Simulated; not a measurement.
# Mn3ZnN, a composed functional: a self-consistent calculation at fixed positions

Program: an electronic-structure code (development build), plane waves with its own PAW datasets. The cell is strained, with displaced atoms. It was generated, and needn't be a real material.

## Input

Lengths are in Å, energies in eV and positions fractional. Keys for the starting density, mixing and convergence are left out.

```yaml
crystal:
  lattice:
    - [3.83313, 0.03622, -0.098351]
    - [0.03622, 3.722308, 0.072086]
    - [-0.098351, 0.072086, 3.793986]
  atoms:
    - { symbol: Mn, position: [0.008858, 0.51827, 0.456178] }
    - { symbol: Mn, position: [0.475301, 0.98992, 0.519121] }
    - { symbol: Mn, position: [0.492534, 0.465908, 0.032052] }
    - { symbol: Zn, position: [0.999629, 0.930044, 0.970333] }
    - { symbol: "N", position: [0.503145, 0.501906, 0.505749] }
kpoints:
  mp_grid: { grid: [3, 3, 3], shift: [0, 0, 0] }
magnetization:
  spin_polarized: false
scf:
  occupations: { method: fermi_dirac }
hamiltonian:
  pseudopotentials: { kind: paw }
  xc:
    exchange: pbe
    correlation: pbe
    exx: { coeff: 0.179, omega: 0.234 }
basis:
  ecutwfc: 420
```

## Result

The hybrid ran on the mesh above. Its free energy and density were then corrected to a 5×5×5 mesh, by adding the change that a PBE run showed between the two meshes.

- Free energy: -15393.2260 eV per cell, -3078.6452 eV per atom (its zero depends on the PAW datasets)
- Valence electrons: 62
- k-points at the start of the run: 14
- Spin: not polarised

Electrons near each atom are the smooth valence density's integral over a sphere (radii in Å: Mn 1.40, Zn 1.40, N 1.02). The spheres may overlap, only waves up to 11 Å⁻¹ are summed, and the values aren't ionic charges.

| Atom | Electrons |
|---|---|
| Mn 1 | 15.29 |
| Mn 2 | 15.46 |
| Mn 3 | 15.37 |
| Zn 4 | 11.68 |
| N 5 | 5.35 |

Long-wave Fourier components of the smooth valence density, as its integral over the cell times exp(-iG·r), in electrons:

| h k l | d, Å | Re | Im |
|---|---|---|---|
| 1 0 0 | 3.829 | -5.99 | -2.97 |
| 0 0 1 | 3.788 | -5.98 | -2.30 |
| 0 1 0 | 3.720 | -6.61 | 3.67 |
| 1 0 -1 | 2.766 | 1.57 | 2.05 |
| 0 1 1 | 2.708 | -0.39 | 6.55 |
| 1 1 0 | 2.696 | 0.51 | 5.38 |
| 1 -1 0 | 2.641 | 0.38 | -6.38 |
| 1 0 1 | 2.625 | 1.40 | 1.06 |
| 0 1 -1 | 2.604 | 1.20 | -7.17 |
| 1 -1 -1 | 2.234 | 27.7 | -3.88 |
| 1 1 -1 | 2.205 | 26.7 | 4.60 |
| 1 1 1 | 2.188 | 27.4 | 6.31 |
| 1 -1 1 | 2.104 | 26.6 | -2.05 |
| 2 0 0 | 1.914 | 29.1 | 1.97 |

This state isn't known to be the ground state.
